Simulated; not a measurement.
# F4S4Tm4, PBE: a self-consistent calculation at fixed positions

Program: an electronic-structure code (development build), plane waves with its own PAW datasets. The cell is a known structure type with other elements put in, at an estimated volume. It was generated, and needn't be a real material.

## Input

Lengths are in Å, energies in eV and positions fractional. Keys for the starting density, mixing and convergence are left out.

```yaml
crystal:
  lattice:
    - [7.64180887, 0.0, 0.0]
    - [0.0, 3.82090444, 0.0]
    - [0.0, 0.0, 6.67942367]
  atoms:
    - { symbol: F, position: [0.375, 0.25, 0.0] }
    - { symbol: F, position: [0.875, 0.25, 0.0] }
    - { symbol: F, position: [0.125, 0.75, 0.0] }
    - { symbol: F, position: [0.625, 0.75, 0.0] }
    - { symbol: S, position: [0.125, 0.25, 0.6496] }
    - { symbol: S, position: [0.625, 0.25, 0.6496] }
    - { symbol: S, position: [0.375, 0.75, 0.3504] }
    - { symbol: S, position: [0.875, 0.75, 0.3504] }
    - { symbol: Tm, position: [0.125, 0.25, 0.23031], spin: 2.0 }
    - { symbol: Tm, position: [0.625, 0.25, 0.23031], spin: 2.0 }
    - { symbol: Tm, position: [0.375, 0.75, 0.76969], spin: 2.0 }
    - { symbol: Tm, position: [0.875, 0.75, 0.76969], spin: 2.0 }
kpoints:
  mp_grid: { grid: [3, 5, 3], shift: [0.0, 0.0, 0.0] }
magnetization:
  spin_polarized: true
scf:
  occupations: { method: gaussian, width: 0.0911 }
hamiltonian:
  pseudopotentials: { kind: paw }
  xc: pbe
basis:
  ecutwfc: 420
```

## Result

- Free energy: -58508.8300 eV per cell, -4875.7358 eV per atom (its zero depends on the PAW datasets)
- Energy extrapolated to zero smearing: -58508.7275 eV per cell
- Valence electrons: 144
- k-points at the start of the run: 23 (the crystal's symmetry wasn't imposed)
- Spin: collinear
- Total spin moment of the cell: about 7.7 μB

Electrons near each atom are the smooth valence density's integral over a sphere (radii in Å: F 0.96, S 1.32, Tm 1.40). The spheres may overlap, only waves up to 11 Å⁻¹ are summed, and the values aren't ionic charges. The spin moments are the program's own, from other spheres that don't overlap.

| Atom | Electrons | Spin moment, μB |
|---|---|---|
| F 1 | 6.71 | 0.02 |
| F 2 | 6.71 | 0.02 |
| F 3 | 6.71 | 0.02 |
| F 4 | 6.71 | 0.02 |
| S 5 | 5.38 | 0.17 |
| S 6 | 5.38 | 0.17 |
| S 7 | 5.38 | 0.17 |
| S 8 | 5.38 | 0.17 |
| Tm 9 | 20.68 | 1.69 |
| Tm 10 | 20.68 | 1.69 |
| Tm 11 | 20.68 | 1.69 |
| Tm 12 | 20.68 | 1.69 |

Long-wave Fourier components of the smooth valence density, as the integral over the cell of the density times exp(-iG·r), in electrons:

| h k l | d, Å | Re | Im |
|---|---|---|---|
| 0 0 1 | 6.679 | 24.7 | 0.00 |
| 0 0 2 | 3.340 | -45.2 | 0.00 |
| 0 1 1 | 3.317 | -55.4 | 0.00 |
| 0 1 -1 | 3.317 | 55.4 | 0.00 |
| 2 0 1 | 3.317 | -55.4 | 0.02 |
| 2 0 -1 | 3.317 | 55.4 | -0.02 |
| 2 1 0 | 2.702 | -46.8 | 0.04 |
| 2 -1 0 | 2.702 | 46.8 | -0.04 |
| 0 1 2 | 2.515 | -20.6 | 0.00 |
| 0 1 -2 | 2.515 | 20.6 | 0.00 |
| 2 0 2 | 2.515 | -20.6 | 0.00 |
| 2 0 -2 | 2.515 | 20.6 | 0.00 |
| 2 1 1 | 2.505 | 17.1 | 0.00 |
| 2 1 -1 | 2.505 | 17.1 | 0.00 |

This state isn't known to be the ground state. An open f shell has many self-consistent states, and a run often ends in a higher one.
